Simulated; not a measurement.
# Ge4Ba4Pt4, PBE: a self-consistent calculation at fixed positions

Program: an electronic-structure code (development build), plane waves with its own PAW datasets. The cell is strained, with displaced atoms. It was generated, and needn't be a real material.

## Input

Lengths are in Å, energies in eV and positions fractional. Keys for the starting density, mixing and convergence are left out.

```yaml
crystal:
  lattice:
    - [6.738262, 0.044713, -0.15503]
    - [0.044713, 6.656928, -0.040569]
    - [-0.15503, -0.040569, 6.843186]
  atoms:
    - { symbol: Ge, position: [0.836921, 0.847512, 0.82598] }
    - { symbol: Ge, position: [0.648651, 0.176478, 0.295856] }
    - { symbol: Ge, position: [0.37371, 0.634575, 0.17163] }
    - { symbol: Ge, position: [0.168193, 0.329168, 0.643436] }
    - { symbol: Ba, position: [0.154591, 0.163855, 0.159268] }
    - { symbol: Ba, position: [0.373609, 0.823164, 0.666457] }
    - { symbol: Ba, position: [0.643521, 0.371163, 0.831172] }
    - { symbol: Ba, position: [0.869471, 0.623856, 0.3608] }
    - { symbol: Pt, position: [0.422769, 0.401599, 0.392809] }
    - { symbol: Pt, position: [0.114762, 0.610399, 0.936201] }
    - { symbol: Pt, position: [0.876912, 0.085838, 0.574975] }
    - { symbol: Pt, position: [0.587274, 0.912588, 0.072943] }
kpoints:
  mp_grid: { grid: [3, 3, 3], shift: [0.0, 0.5, 0.5] }
magnetization:
  spin_polarized: false
scf:
  occupations: { method: fermi_dirac }
  lower_state_search: "off"
hamiltonian:
  pseudopotentials: { kind: paw }
  xc: pbe
basis:
  ecutwfc: 420
```

## Result

- Free energy: -91079.0686 eV per cell, -7589.9224 eV per atom (its zero depends on the PAW datasets)
- Energy extrapolated to zero smearing: -91079.0193 eV per cell
- Valence electrons: 168
- k-points at the start of the run: 14
- Spin: not polarised

Electrons near each atom are the smooth valence density's integral over a sphere (radii in Å: Ge 1.40, Ba 1.40, Pt 1.40). The spheres may overlap, only waves up to 11 Å⁻¹ are summed, and the values aren't ionic charges.

| Atom | Electrons |
|---|---|
| Ge 1 | 13.19 |
| Ge 2 | 13.50 |
| Ge 3 | 13.58 |
| Ge 4 | 12.94 |
| Ba 5 | 7.42 |
| Ba 6 | 7.43 |
| Ba 7 | 7.40 |
| Ba 8 | 7.38 |
| Pt 9 | 17.43 |
| Pt 10 | 17.06 |
| Pt 11 | 17.09 |
| Pt 12 | 17.14 |

Long-wave Fourier components of the smooth valence density, as its integral over the cell times exp(-iG·r), in electrons:

| h k l | d, Å | Re | Im |
|---|---|---|---|
| 0 0 1 | 6.838 | 1.84 | -4.69 |
| 1 0 0 | 6.733 | -8.62 | 2.30 |
| 0 1 0 | 6.656 | -2.86 | -1.41 |
| 1 0 -1 | 4.910 | -1.35 | -36.3 |
| 0 1 -1 | 4.797 | 8.50 | 30.4 |
| 1 1 0 | 4.764 | 3.89 | 39.3 |
| 0 1 1 | 4.742 | -5.49 | 42.4 |
| 1 -1 0 | 4.703 | 2.14 | 36.2 |
| 1 0 1 | 4.692 | -5.71 | 30.8 |
| 1 1 -1 | 3.985 | -19.3 | 9.84 |
| 1 -1 -1 | 3.918 | -19.5 | -5.81 |
| 1 1 1 | 3.837 | -16.0 | -6.90 |
| 1 -1 1 | 3.833 | -24.4 | 8.44 |
| 0 0 2 | 3.419 | -4.01 | -3.27 |

This state isn't known to be the ground state.
